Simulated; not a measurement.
# Bi2Cs2Te2S3, PBEsol: a self-consistent calculation at fixed positions

Program: an electronic-structure code (development build), plane waves with its own PAW datasets. The cell is a known structure type with other elements put in, at an estimated volume. It was generated, and needn't be a real material.

## Input

Lengths are in Å, energies in eV and positions fractional. Keys for the starting density, mixing and convergence are left out.

```yaml
crystal:
  lattice:
    - [2.166907, 3.753191, 0.0]
    - [-2.166907, 3.753191, 0.0]
    - [0.0, 0.0, 17.245259]
  atoms:
    - { symbol: Bi, position: [0.0, 0.0, 0.19477] }
    - { symbol: Bi, position: [0.0, 0.0, 0.80523] }
    - { symbol: Cs, position: [0.33333, 0.33334, 0.60123] }
    - { symbol: Cs, position: [0.66667, 0.66666, 0.39877] }
    - { symbol: Te, position: [0.33333, 0.33334, 0.9106] }
    - { symbol: Te, position: [0.66667, 0.66666, 0.0894] }
    - { symbol: S, position: [0.33333, 0.33334, 0.29817] }
    - { symbol: S, position: [0.66667, 0.66666, 0.70183] }
    - { symbol: S, position: [0.0, 0.0, 0.5] }
kpoints:
  mp_grid: { grid: [5, 5, 1], shift: [0.0, 0.0, 0.0] }
magnetization:
  spin_polarized: false
scf:
  occupations: { method: fermi_dirac }
  lower_state_search: "off"
hamiltonian:
  pseudopotentials: { kind: paw }
  xc: pbesol
total_charge: 1
basis:
  ecutwfc: 420
```

## Result

- Free energy: -52122.1039 eV per cell, -5791.3449 eV per atom (its zero depends on the PAW datasets)
- Energy extrapolated to zero smearing: -52121.9201 eV per cell
- Valence electrons: 97
- k-points at the start of the run: 5
- Spin: not polarised

Electrons near each atom are the smooth valence density's integral over a sphere (radii in Å: Bi 1.40, Cs 1.40, Te 1.40, S 1.32). The spheres may overlap, only waves up to 11 Å⁻¹ are summed, and the values aren't ionic charges.

| Atom | Electrons |
|---|---|
| Bi 1 | 12.57 |
| Bi 2 | 12.57 |
| Cs 3 | 6.71 |
| Cs 4 | 6.71 |
| Te 5 | 13.94 |
| Te 6 | 13.94 |
| S 7 | 5.10 |
| S 8 | 5.10 |
| S 9 | 5.13 |

Long-wave Fourier components of the smooth valence density, as its integral over the cell times exp(-iG·r), in electrons:

| h k l | d, Å | Re | Im |
|---|---|---|---|
| 0 0 1 | 17.245 | 13.2 | 0.00 |
| 0 0 2 | 8.623 | -7.03 | 0.00 |
| 0 0 3 | 5.748 | -17.0 | 0.00 |
| 0 0 4 | 4.311 | -12.7 | 0.00 |
| 0 1 0 | 3.753 | 3.77 | 0.00 |
| 1 0 0 | 3.753 | 3.77 | 0.00 |
| 1 1 0 | 3.753 | 3.77 | 0.00 |
| 0 1 1 | 3.667 | 6.72 | 0.00 |
| 0 1 -1 | 3.667 | -10.5 | 0.00 |
| 1 0 1 | 3.667 | 6.72 | 0.00 |
| 1 0 -1 | 3.667 | -10.5 | 0.00 |
| 1 1 1 | 3.667 | -10.5 | 0.00 |
| 1 1 -1 | 3.667 | 6.72 | 0.00 |
| 0 0 5 | 3.449 | -4.16 | 0.00 |

This state isn't known to be the ground state.
